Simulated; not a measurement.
# Re2Sb2Cl2O8, r2SCAN: a self-consistent calculation at fixed positions

Program: an electronic-structure code (development build), plane waves with its own PAW datasets. The cell is a known structure type with other elements put in, at an estimated volume. It was generated, and needn't be a real material.

## Input

Lengths are in Å, energies in eV and positions fractional. Keys for the starting density, mixing and convergence are left out.

```yaml
crystal:
  lattice:
    - [5.57613297, 0.0, 0.0]
    - [0.0, 9.26629543, 0.0]
    - [0.0, 0.0, 4.38393979]
  atoms:
    - { symbol: Re, position: [0.0, 0.13176, 0.24821] }
    - { symbol: Re, position: [0.5, 0.86824, 0.74821] }
    - { symbol: Sb, position: [0.5, 0.32266, 0.7156] }
    - { symbol: Sb, position: [0.0, 0.67734, 0.2156] }
    - { symbol: Cl, position: [0.5, 0.5359, 0.1625] }
    - { symbol: Cl, position: [0.0, 0.4641, 0.6625] }
    - { symbol: O, position: [0.0, 0.9567, 0.143] }
    - { symbol: O, position: [0.5, 0.0433, 0.643] }
    - { symbol: O, position: [0.2526, 0.2225, 0.139] }
    - { symbol: O, position: [0.2474, 0.7775, 0.639] }
    - { symbol: O, position: [0.7474, 0.2225, 0.139] }
    - { symbol: O, position: [0.7526, 0.7775, 0.639] }
    - { symbol: O, position: [0.0, 0.133, 0.622] }
    - { symbol: O, position: [0.5, 0.867, 0.122] }
kpoints:
  mp_grid: { grid: [3, 2, 4], shift: [0.5, 0.0, 0.0] }
magnetization:
  spin_polarized: false
scf:
  occupations: { method: fermi_dirac }
  lower_state_search: "off"
hamiltonian:
  pseudopotentials: { kind: paw }
  xc: r2scan
basis:
  ecutwfc: 500
```

## Result

- Free energy: -41471.2152 eV per cell, -2962.2297 eV per atom (its zero depends on the PAW datasets)
- Energy extrapolated to zero smearing: -41471.1340 eV per cell
- Valence electrons: 122
- k-points at the start of the run: 12
- Spin: not polarised

Electrons near each atom are the smooth valence density's integral over a sphere (radii in Å: Re 1.40, Sb 1.40, Cl 1.28, O 0.95). The spheres may overlap, only waves up to 11 Å⁻¹ are summed, and the values aren't ionic charges.

| Atom | Electrons |
|---|---|
| Re 1 | 16.31 |
| Re 2 | 16.31 |
| Sb 3 | 12.61 |
| Sb 4 | 12.61 |
| Cl 5 | 6.15 |
| Cl 6 | 6.15 |
| O 7 | 5.85 |
| O 8 | 5.85 |
| O 9 | 5.82 |
| O 10 | 5.82 |
| O 11 | 5.82 |
| O 12 | 5.82 |
| O 13 | 5.91 |
| O 14 | 5.91 |

Long-wave Fourier components of the smooth valence density, as its integral over the cell times exp(-iG·r), in electrons:

| h k l | d, Å | Re | Im |
|---|---|---|---|
| 0 1 0 | 9.266 | 16.8 | 0.00 |
| 1 1 0 | 4.778 | 0.00 | -2.90 |
| 1 -1 0 | 4.778 | 0.00 | 2.90 |
| 0 2 0 | 4.633 | -18.4 | 0.00 |
| 0 1 1 | 3.963 | -2.52 | -0.67 |
| 0 1 -1 | 3.963 | 2.52 | -0.67 |
| 1 2 0 | 3.564 | 0.00 | -34.8 |
| 1 -2 0 | 3.564 | 0.00 | 34.8 |
| 1 0 1 | 3.446 | -1.11 | -30.4 |
| 1 0 -1 | 3.446 | -1.11 | 30.4 |
| 1 1 1 | 3.230 | 3.32 | -12.6 |
| 1 1 -1 | 3.230 | 3.32 | 12.6 |
| 1 -1 1 | 3.230 | 3.32 | -12.6 |
| 1 -1 -1 | 3.230 | 3.32 | 12.6 |

This state isn't known to be the ground state.
